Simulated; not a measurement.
# Al2S8P2, r2SCAN: a self-consistent calculation at fixed positions

Program: an electronic-structure code (development build), plane waves with its own PAW datasets. The cell is strained, with displaced atoms. It was generated, and needn't be a real material.

## Input

Lengths are in Å, energies in eV and positions fractional. Keys for the starting density, mixing and convergence are left out.

```yaml
crystal:
  lattice:
    - [5.823879, 0.056821, -0.102325]
    - [0.057428, 5.79546, -0.062757]
    - [-0.16507, -0.100167, 9.403605]
  atoms:
    - { symbol: Al, position: [0.502887, 0.986836, 0.510873] }
    - { symbol: S, position: [0.192366, 0.259776, 0.126025] }
    - { symbol: S, position: [0.79121, 0.739535, 0.125191] }
    - { symbol: S, position: [0.183238, 0.739424, 0.878815] }
    - { symbol: S, position: [0.796951, 0.264539, 0.884312] }
    - { symbol: Al, position: [0.002052, 0.006741, 0.005384] }
    - { symbol: S, position: [0.745243, 0.791392, 0.626897] }
    - { symbol: S, position: [0.257813, 0.189119, 0.624708] }
    - { symbol: S, position: [0.740238, 0.202324, 0.369834] }
    - { symbol: S, position: [0.268376, 0.811075, 0.37087] }
    - { symbol: P, position: [0.999114, 0.492024, 0.996392] }
    - { symbol: P, position: [0.994821, 0.002213, 0.497871] }
kpoints:
  mp_grid: { grid: [3, 3, 2], shift: [0.0, 0.0, 0.5] }
magnetization:
  spin_polarized: false
scf:
  occupations: { method: fermi_dirac }
  lower_state_search: "off"
hamiltonian:
  pseudopotentials: { kind: paw }
  xc: r2scan
basis:
  ecutwfc: 500
```

## Result

- Free energy: -9851.7803 eV per cell, -820.9817 eV per atom (its zero depends on the PAW datasets)
- Energy extrapolated to zero smearing: -9851.7799 eV per cell
- Valence electrons: 64
- k-points at the start of the run: 9
- Spin: not polarised

Electrons near each atom are the smooth valence density's integral over a sphere (radii in Å: Al 1.40, S 1.32, P 1.39). The spheres may overlap, only waves up to 11 Å⁻¹ are summed, and the values aren't ionic charges.

| Atom | Electrons |
|---|---|
| Al 1 | 3.01 |
| S 2 | 5.48 |
| S 3 | 5.31 |
| S 4 | 5.42 |
| S 5 | 5.53 |
| Al 6 | 2.72 |
| S 7 | 5.36 |
| S 8 | 5.41 |
| S 9 | 5.28 |
| S 10 | 5.36 |
| P 11 | 5.16 |
| P 12 | 4.64 |

Long-wave Fourier components of the smooth valence density, as the integral over the cell of the density times exp(-iG·r), in electrons:

| h k l | d, Å | Re | Im |
|---|---|---|---|
| 0 0 1 | 9.398 | 0.59 | -0.46 |
| 1 0 0 | 5.820 | 12.4 | 0.52 |
| 0 1 0 | 5.794 | 8.43 | -0.04 |
| 1 0 -1 | 5.027 | 8.04 | -0.05 |
| 0 1 -1 | 4.979 | -11.0 | -0.09 |
| 0 1 1 | 4.886 | -11.6 | -0.68 |
| 1 0 1 | 4.873 | 7.93 | 0.68 |
| 0 0 2 | 4.699 | 9.26 | -0.12 |
| 1 1 0 | 4.146 | -1.01 | -1.22 |
| 1 -1 0 | 4.067 | -0.53 | -0.39 |
| 1 1 -1 | 3.850 | -1.89 | 0.81 |
| 1 -1 -1 | 3.746 | -3.81 | 0.01 |
| 1 1 1 | 3.739 | -3.00 | -0.10 |
| 1 0 -2 | 3.720 | 4.55 | 0.03 |

This state isn't known to be the ground state.
